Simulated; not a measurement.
# O2SbLi, a composed functional: a self-consistent calculation at fixed positions

Program: an electronic-structure code (development build), plane waves with its own PAW datasets. The cell is a known structure type with other elements put in, at an estimated volume, with no exact symmetry. It was generated, and needn't be a real material.

## Input

Lengths are in Å, energies in eV and positions fractional. Keys for the starting density, mixing and convergence are left out.

```yaml
crystal:
  lattice:
    - [3.21438472, -0.00510607, 0.09025596]
    - [-1.61161433, 2.76810018, -0.03997707]
    - [-1.45917573, 0.93425387, 5.31131863]
  atoms:
    - { symbol: O, position: [0.284947, 0.848403, 0.663119] }
    - { symbol: O, position: [0.796624, 0.308728, 0.239994] }
    - { symbol: Sb, position: [0.507184, 0.478566, 0.532512] }
    - { symbol: Li, position: [0.0543, 0.026854, 0.012731] }
kpoints:
  mp_grid: { grid: [6, 7, 4], shift: [0.5, 0.5, 0.5] }
magnetization:
  spin_polarized: false
scf:
  occupations: { method: cold, width: 0.2897 }
  lower_state_search: "off"
hamiltonian:
  pseudopotentials: { kind: paw }
  xc: { exchange: b88, correlation: pbe }
basis:
  ecutwfc: 420
```

## Result

- Free energy: -7844.5582 eV per cell, -1961.1396 eV per atom (its zero depends on the PAW datasets)
- Energy extrapolated to zero smearing: -7844.5582 eV per cell
- Valence electrons: 30
- k-points at the start of the run: 84
- Spin: not polarised

Electrons near each atom are the smooth valence density's integral over a sphere (radii in Å: O 0.95, Sb 1.40, Li 1.40). The spheres may overlap, only waves up to 11 Å⁻¹ are summed, and the values aren't ionic charges.

| Atom | Electrons |
|---|---|
| O 1 | 5.97 |
| O 2 | 5.59 |
| Sb 3 | 13.88 |
| Li 4 | 2.73 |

Long-wave Fourier components of the smooth valence density, as the integral over the cell of the density times exp(-iG·r), in electrons:

| h k l | d, Å | Re | Im |
|---|---|---|---|
| 0 0 1 | 5.348 | -12.1 | 1.34 |
| 1 0 0 | 2.756 | -6.28 | -0.22 |
| 0 1 0 | 2.724 | -5.42 | -1.76 |
| 1 -1 -1 | 2.719 | -5.78 | -0.43 |
| 0 0 2 | 2.674 | 3.01 | -7.76 |
| 1 -1 0 | 2.666 | 1.61 | -3.67 |
| 0 1 1 | 2.618 | 1.53 | 0.49 |
| 1 0 -1 | 2.581 | 2.64 | 4.97 |
| 1 0 1 | 2.336 | 15.4 | -2.13 |
| 0 1 -1 | 2.273 | 12.7 | -2.70 |
| 1 -1 -2 | 2.237 | 14.4 | -0.88 |
| 1 -1 1 | 2.152 | -2.21 | 3.30 |
| 0 1 2 | 2.099 | -2.33 | 1.41 |
| 1 0 -2 | 2.048 | -2.39 | -4.41 |

This state isn't known to be the ground state.
